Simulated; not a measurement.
# Cu6As2Se8, a composed functional: a self-consistent calculation at fixed positions

Program: an electronic-structure code (development build), plane waves with its own PAW datasets. The cell is a known structure type with other elements put in, then strained and with its atoms displaced. It was generated, and needn't be a real material.

## Input

Lengths are in Å, energies in eV and positions fractional. Keys for the starting density, mixing and convergence are left out.

```yaml
crystal:
  lattice:
    - [7.549722, 0.027565, 0.079284]
    - [0.023995, 6.54351, -0.030726]
    - [0.066141, -0.029446, 6.390632]
  atoms:
    - { symbol: Cu, position: [0.734151, 0.197715, 0.096572] }
    - { symbol: Cu, position: [0.777194, 0.826735, 0.589065] }
    - { symbol: Cu, position: [0.277994, 0.171433, 0.100053] }
    - { symbol: Cu, position: [0.250863, 0.819983, 0.613921] }
    - { symbol: As, position: [0.001814, 0.309554, 0.589629] }
    - { symbol: As, position: [0.492408, 0.670504, 0.116512] }
    - { symbol: Cu, position: [0.006435, 0.643322, 0.12263] }
    - { symbol: Cu, position: [0.496279, 0.384846, 0.585194] }
    - { symbol: Se, position: [0.020974, 0.317741, 0.271717] }
    - { symbol: Se, position: [0.518086, 0.671621, 0.774475] }
    - { symbol: Se, position: [0.016618, 0.631426, 0.72572] }
    - { symbol: Se, position: [0.505846, 0.374961, 0.204452] }
    - { symbol: Se, position: [0.732007, 0.822944, 0.218523] }
    - { symbol: Se, position: [0.778536, 0.168757, 0.73267] }
    - { symbol: Se, position: [0.263519, 0.823019, 0.194904] }
    - { symbol: Se, position: [0.241965, 0.193494, 0.722016] }
kpoints:
  mp_grid: { grid: [3, 3, 3], shift: [0.0, 0.0, 0.0] }
magnetization:
  spin_polarized: false
scf:
  occupations: { method: fermi_dirac }
  lower_state_search: "off"
hamiltonian:
  pseudopotentials: { kind: paw }
  xc: { exchange: slater, correlation: pbe }
basis:
  ecutwfc: 420
```

## Result

- Free energy: -91373.9074 eV per cell, -5710.8692 eV per atom (its zero depends on the PAW datasets)
- Energy extrapolated to zero smearing: -91373.8984 eV per cell
- Valence electrons: 272
- k-points at the start of the run: 14
- Spin: not polarised

Electrons near each atom are the smooth valence density's integral over a sphere (radii in Å: Cu 1.40, As 1.40, Se 1.40). The spheres may overlap, only waves up to 11 Å⁻¹ are summed, and the values aren't ionic charges.

| Atom | Electrons |
|---|---|
| Cu 1 | 18.72 |
| Cu 2 | 18.60 |
| Cu 3 | 18.73 |
| Cu 4 | 18.53 |
| As 5 | 15.18 |
| As 6 | 15.41 |
| Cu 7 | 18.64 |
| Cu 8 | 18.60 |
| Se 9 | 15.50 |
| Se 10 | 15.37 |
| Se 11 | 15.25 |
| Se 12 | 15.71 |
| Se 13 | 15.23 |
| Se 14 | 15.31 |
| Se 15 | 15.47 |
| Se 16 | 15.28 |

Long-wave Fourier components of the smooth valence density, as its integral over the cell times exp(-iG·r), in electrons:

| h k l | d, Å | Re | Im |
|---|---|---|---|
| 1 0 0 | 7.548 | -1.61 | -3.57 |
| 0 1 0 | 6.543 | -13.8 | 0.60 |
| 0 0 1 | 6.389 | 2.33 | -3.23 |
| 1 1 0 | 4.963 | 4.28 | 0.37 |
| 1 0 1 | 4.928 | -9.46 | 2.44 |
| 1 -1 0 | 4.926 | 4.59 | 2.66 |
| 1 0 -1 | 4.827 | -10.6 | -5.68 |
| 0 1 -1 | 4.593 | 4.90 | -5.72 |
| 0 1 1 | 4.550 | -1.37 | -0.87 |
| 1 -1 1 | 3.941 | -17.8 | -3.03 |
| 1 1 1 | 3.932 | -0.95 | 6.17 |
| 1 1 -1 | 3.907 | -2.81 | -7.07 |
| 1 -1 -1 | 3.863 | -8.19 | -11.3 |
| 2 0 0 | 3.774 | -6.99 | 1.08 |

This state isn't known to be the ground state.
